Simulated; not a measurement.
# Mn2Sn2O6, PBE: a self-consistent calculation at fixed positions

Program: an electronic-structure code (development build), plane waves with its own PAW datasets. The cell is strained, with displaced atoms. It was generated, and needn't be a real material.

## Input

Lengths are in Å, energies in eV and positions fractional. Keys for the starting density, mixing and convergence are left out.

```yaml
crystal:
  lattice:
    - [0.02277, -3.082541, 4.53957]
    - [2.532519, -1.784707, -4.557799]
    - [3.120712, 1.673421, 4.51109]
  atoms:
    - { symbol: Mn, position: [0.644623, 0.359781, 0.088583] }
    - { symbol: Mn, position: [0.359046, 0.633619, 0.922668] }
    - { symbol: Sn, position: [0.840731, 0.152786, 0.459826] }
    - { symbol: Sn, position: [0.140991, 0.84882, 0.549601] }
    - { symbol: O, position: [0.040262, 0.556138, 0.740963] }
    - { symbol: O, position: [0.440814, 0.219849, 0.745801] }
    - { symbol: O, position: [0.769035, 0.961197, 0.745262] }
    - { symbol: O, position: [0.95898, 0.431257, 0.243926] }
    - { symbol: O, position: [0.553573, 0.783762, 0.263347] }
    - { symbol: O, position: [0.224342, 0.033052, 0.246823] }
kpoints:
  mp_grid: { grid: [4, 4, 4], shift: [0.5, 0.0, 0.5] }
magnetization:
  spin_polarized: false
scf:
  occupations: { method: fermi_dirac }
  lower_state_search: "off"
hamiltonian:
  pseudopotentials: { kind: paw }
  xc: pbe
basis:
  ecutwfc: 420
```

## Result

- Free energy: -23245.2235 eV per cell, -2324.5224 eV per atom (its zero depends on the PAW datasets)
- Energy extrapolated to zero smearing: -23245.0057 eV per cell
- Valence electrons: 94
- k-points at the start of the run: 32
- Spin: not polarised

Electrons near each atom are the smooth valence density's integral over a sphere (radii in Å: Mn 1.40, Sn 1.40, O 0.95). The spheres may overlap, only waves up to 11 Å⁻¹ are summed, and the values aren't ionic charges.

| Atom | Electrons |
|---|---|
| Mn 1 | 14.14 |
| Mn 2 | 14.14 |
| Sn 3 | 12.64 |
| Sn 4 | 12.58 |
| O 5 | 5.65 |
| O 6 | 5.68 |
| O 7 | 5.67 |
| O 8 | 5.65 |
| O 9 | 5.67 |
| O 10 | 5.64 |

Long-wave Fourier components of the smooth valence density, as its integral over the cell times exp(-iG·r), in electrons:

| h k l | d, Å | Re | Im |
|---|---|---|---|
| 0 0 1 | 4.720 | 0.56 | -0.16 |
| 1 -1 1 | 4.538 | -2.14 | 1.22 |
| 0 1 0 | 4.502 | -1.46 | -0.62 |
| 1 0 0 | 4.500 | -1.46 | 0.75 |
| 0 1 -1 | 3.983 | -14.7 | -0.61 |
| 1 0 1 | 3.951 | -13.7 | -0.39 |
| 1 -1 0 | 3.920 | -15.5 | 0.18 |
| 1 -1 2 | 2.865 | -27.6 | 2.33 |
| 1 0 -1 | 2.834 | -26.9 | -1.54 |
| 0 1 1 | 2.824 | -27.6 | -0.01 |
| 1 -2 1 | 2.755 | 23.2 | -1.11 |
| 1 1 0 | 2.748 | 22.7 | 0.63 |
| 2 -1 1 | 2.743 | 22.3 | -0.56 |
| 0 1 -2 | 2.450 | 5.41 | 0.41 |

This state isn't known to be the ground state.
